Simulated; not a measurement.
# Sr2InTiO6, HSE06: a self-consistent calculation at fixed positions

Program: an electronic-structure code (development build), plane waves with its own PAW datasets. The cell is a known structure type with other elements put in, at an estimated volume. It was generated, and needn't be a real material.

## Input

Lengths are in Å, energies in eV and positions fractional. Keys for the starting density, mixing and convergence are left out.

```yaml
crystal:
  lattice:
    - [-2.910844, 2.904197, 4.101163]
    - [2.897952, -2.904197, 4.101163]
    - [2.910844, 2.904197, -4.101163]
  atoms:
    - { symbol: Sr, position: [0.249, 0.751, 0.502] }
    - { symbol: Sr, position: [0.751, 0.249, 0.498] }
    - { symbol: In, position: [0.0, 0.0, 0.0] }
    - { symbol: Ti, position: [0.5, 0.5, 0.0] }
    - { symbol: O, position: [0.251, 0.288, 0.037] }
    - { symbol: O, position: [0.749, 0.712, 0.963] }
    - { symbol: O, position: [0.2023, 0.2323, 0.502] }
    - { symbol: O, position: [0.2697, 0.7677, 0.97] }
    - { symbol: O, position: [0.7977, 0.7677, 0.498] }
    - { symbol: O, position: [0.7303, 0.2323, 0.03] }
kpoints:
  mp_grid: { grid: [2, 2, 3], shift: [0, 0, 0] }
magnetization:
  spin_polarized: false
scf:
  occupations: { method: fermi_dirac, width: 0.0146 }
hamiltonian:
  pseudopotentials: { kind: paw }
  xc: hse06
basis:
  ecutwfc: 420
```

## Result

The hybrid ran on the mesh above. Its free energy and density were then corrected to a 4×4×5 mesh, by adding the change that a PBE run showed between the two meshes.

- Free energy: -18605.5706 eV per cell, -1860.5571 eV per atom (its zero depends on the PAW datasets)
- Valence electrons: 81
- k-points at the start of the run: 8
- Spin: not polarised

Electrons near each atom are the smooth valence density's integral over a sphere (radii in Å: Sr 1.40, In 1.40, Ti 1.40, O 0.95). The spheres may overlap, only waves up to 11 Å⁻¹ are summed, and the values aren't ionic charges.

| Atom | Electrons |
|---|---|
| Sr 1 | 7.97 |
| Sr 2 | 7.97 |
| In 3 | 12.00 |
| Ti 4 | 11.14 |
| O 5 | 5.67 |
| O 6 | 5.67 |
| O 7 | 5.67 |
| O 8 | 5.67 |
| O 9 | 5.67 |
| O 10 | 5.67 |

Long-wave Fourier components of the smooth valence density, as its integral over the cell times exp(-iG·r), in electrons:

| h k l | d, Å | Re | Im |
|---|---|---|---|
| 1 0 -1 | 4.744 | -3.87 | 0.00 |
| 1 0 0 | 4.740 | 2.67 | 0.00 |
| 0 1 -1 | 4.740 | 2.66 | 0.00 |
| 0 1 0 | 4.737 | 0.66 | 0.00 |
| 0 0 1 | 4.107 | 15.5 | 0.00 |
| 1 -1 0 | 4.107 | 15.5 | 0.00 |
| 1 1 -1 | 4.101 | 14.1 | 0.00 |
| 1 -1 -1 | 2.904 | 13.6 | 0.00 |
| 1 -1 1 | 2.904 | 14.4 | 0.00 |
| 1 1 -2 | 2.904 | 13.6 | 0.00 |
| 2 0 -1 | 2.904 | 13.6 | 0.00 |
| 0 2 -1 | 2.901 | 14.9 | 0.00 |
| 1 1 0 | 2.901 | 14.9 | 0.00 |
| 1 0 -2 | 2.478 | 2.81 | 0.00 |

This state isn't known to be the ground state.
